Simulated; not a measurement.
# SbBr6Rb2, r2SCAN with spin-orbit coupling: a self-consistent calculation at fixed positions

Program: an electronic-structure code (development build), plane waves with its own PAW datasets. The cell is a known structure type with other elements put in, at an estimated volume. It was generated, and needn't be a real material.

## Input

Lengths are in Å, energies in eV and positions fractional. Keys for the starting density, mixing and convergence are left out.

```yaml
crystal:
  lattice:
    - [0.0, 5.1892, 5.1892]
    - [5.1892, 0.0, 5.1892]
    - [5.1892, 5.1892, 0.0]
  atoms:
    - { symbol: Sb, position: [0.0, 0.0, 0.0] }
    - { symbol: Br, position: [0.7603, 0.2397, 0.2397] }
    - { symbol: Br, position: [0.2397, 0.7603, 0.2397] }
    - { symbol: Br, position: [0.2397, 0.7603, 0.7603] }
    - { symbol: Br, position: [0.7603, 0.2397, 0.7603] }
    - { symbol: Br, position: [0.2397, 0.2397, 0.7603] }
    - { symbol: Br, position: [0.7603, 0.7603, 0.2397] }
    - { symbol: Rb, position: [0.25, 0.25, 0.25] }
    - { symbol: Rb, position: [0.75, 0.75, 0.75] }
kpoints:
  mp_grid: { grid: [3, 3, 3], shift: [0.0, 0.0, 0.0] }
magnetization:
  noncollinear: true
  spin_orbit: true
scf:
  occupations: { method: gaussian, width: 0.2509 }
hamiltonian:
  pseudopotentials: { kind: paw_fr }
  xc: r2scan
basis:
  ecutwfc: 500
```

## Result

- Free energy: -29782.8750 eV per cell, -3309.2083 eV per atom (its zero depends on the PAW datasets)
- Energy extrapolated to zero smearing: -29782.8402 eV per cell
- Valence electrons: 75
- k-points at the start of the run: 4
- Spin: spinor wavefunctions, with every site's spin moment under 0.01 μB

Electrons near each atom are the smooth valence density's integral over a sphere (radii in Å: Sb 1.40, Br 1.40, Rb 1.40). The spheres may overlap, only waves up to 11 Å⁻¹ are summed, and the values aren't ionic charges.

| Atom | Electrons |
|---|---|
| Sb 1 | 13.37 |
| Br 2 | 6.19 |
| Br 3 | 6.19 |
| Br 4 | 6.19 |
| Br 5 | 6.19 |
| Br 6 | 6.19 |
| Br 7 | 6.19 |
| Rb 8 | 7.45 |
| Rb 9 | 7.45 |

Long-wave Fourier components of the smooth valence density, as its integral over the cell times exp(-iG·r), in electrons:

| h k l | d, Å | Re | Im |
|---|---|---|---|
| 0 0 1 | 5.992 | 14.8 | 0.00 |
| 0 1 0 | 5.992 | 14.8 | 0.00 |
| 1 0 0 | 5.992 | 14.8 | 0.00 |
| 1 1 1 | 5.992 | 14.8 | 0.00 |
| 0 1 1 | 5.189 | 9.39 | 0.00 |
| 1 0 1 | 5.189 | 9.39 | 0.00 |
| 1 1 0 | 5.189 | 9.39 | 0.00 |
| 0 1 -1 | 3.669 | 12.7 | 0.00 |
| 1 0 -1 | 3.669 | 12.7 | 0.00 |
| 1 1 2 | 3.669 | 12.7 | 0.00 |
| 1 -1 0 | 3.669 | 12.7 | 0.00 |
| 1 2 1 | 3.669 | 12.7 | 0.00 |
| 2 1 1 | 3.669 | 12.7 | 0.00 |
| 0 1 2 | 3.129 | 8.65 | 0.00 |

This state isn't known to be the ground state.
